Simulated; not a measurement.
# F4Ni2, r2SCAN +U: a self-consistent calculation at fixed positions

Program: an electronic-structure code (development build), plane waves with its own PAW datasets. The cell matches entry 2100984 of the Crystallography Open Database, at 1.006 times its volume per atom.

## Input

Lengths are in Å, energies in eV and positions fractional. Keys for the starting density, mixing and convergence are left out.

```yaml
crystal:
  lattice:
    - [4.65972237, 0.0, 0.0]
    - [0.0, 4.65972237, 0.0]
    - [0.0, 0.0, 3.09024666]
  atoms:
    - { symbol: F, position: [0.30369, 0.30369, 0.0] }
    - { symbol: F, position: [0.19631, 0.80369, 0.5] }
    - { symbol: F, position: [0.69631, 0.69631, 0.0] }
    - { symbol: F, position: [0.80369, 0.19631, 0.5] }
    - { symbol: Ni, position: [0.0, 0.0, 0.0], spin: 2.0 }
    - { symbol: Ni, position: [0.5, 0.5, 0.5], spin: -2.0 }
kpoints:
  mp_grid: { grid: [4, 4, 6], shift: [0.5, 0.5, 0.0] }
magnetization:
  spin_polarized: true
scf:
  occupations: { method: fermi_dirac }
hamiltonian:
  pseudopotentials: { kind: paw }
  xc: r2scan
  hubbard:
    projectors: all-electron-ortho-atomic
    sites: [{ species: Ni, l: d, u_eff: 1.81 }]
basis:
  ecutwfc: 500
```

## Result

- Free energy: -14931.1387 eV per cell, -2488.5231 eV per atom (its zero depends on the PAW datasets)
- Energy extrapolated to zero smearing: -14931.1387 eV per cell
- Valence electrons: 64
- k-points at the start of the run: 24
- Spin: collinear
- Total spin moment of the cell: about 0.0 μB

Electrons near each atom are the smooth valence density's integral over a sphere (radii in Å: F 0.96, Ni 1.38). The spheres may overlap, only waves up to 11 Å⁻¹ are summed, and the values aren't ionic charges. The spin moments are the program's own, from other spheres that don't overlap.

| Atom | Electrons | Spin moment, μB |
|---|---|---|
| F 1 | 6.77 | -0.03 |
| F 2 | 6.77 | 0.03 |
| F 3 | 6.77 | -0.03 |
| F 4 | 6.77 | 0.03 |
| Ni 5 | 17.51 | 1.74 |
| Ni 6 | 17.51 | -1.74 |

Long-wave Fourier components of the smooth valence density, as its integral over the cell times exp(-iG·r), in electrons:

| h k l | d, Å | Re | Im |
|---|---|---|---|
| 1 1 0 | 3.295 | 30.3 | 0.00 |
| 1 -1 0 | 3.295 | 30.3 | 0.00 |
| 0 1 1 | 2.575 | 18.2 | 0.00 |
| 0 1 -1 | 2.575 | 18.2 | 0.00 |
| 1 0 1 | 2.575 | 18.2 | 0.00 |
| 1 0 -1 | 2.575 | 18.2 | 0.00 |
| 0 2 0 | 2.330 | 9.02 | 0.00 |
| 2 0 0 | 2.330 | 9.02 | 0.00 |
| 1 1 1 | 2.254 | -16.0 | 0.00 |
| 1 1 -1 | 2.254 | -16.0 | 0.00 |
| 1 -1 1 | 2.254 | 16.0 | 0.00 |
| 1 -1 -1 | 2.254 | 16.0 | 0.00 |
| 1 2 0 | 2.084 | 9.86 | 0.00 |
| 1 -2 0 | 2.084 | -9.86 | 0.00 |

This state isn't known to be the ground state.
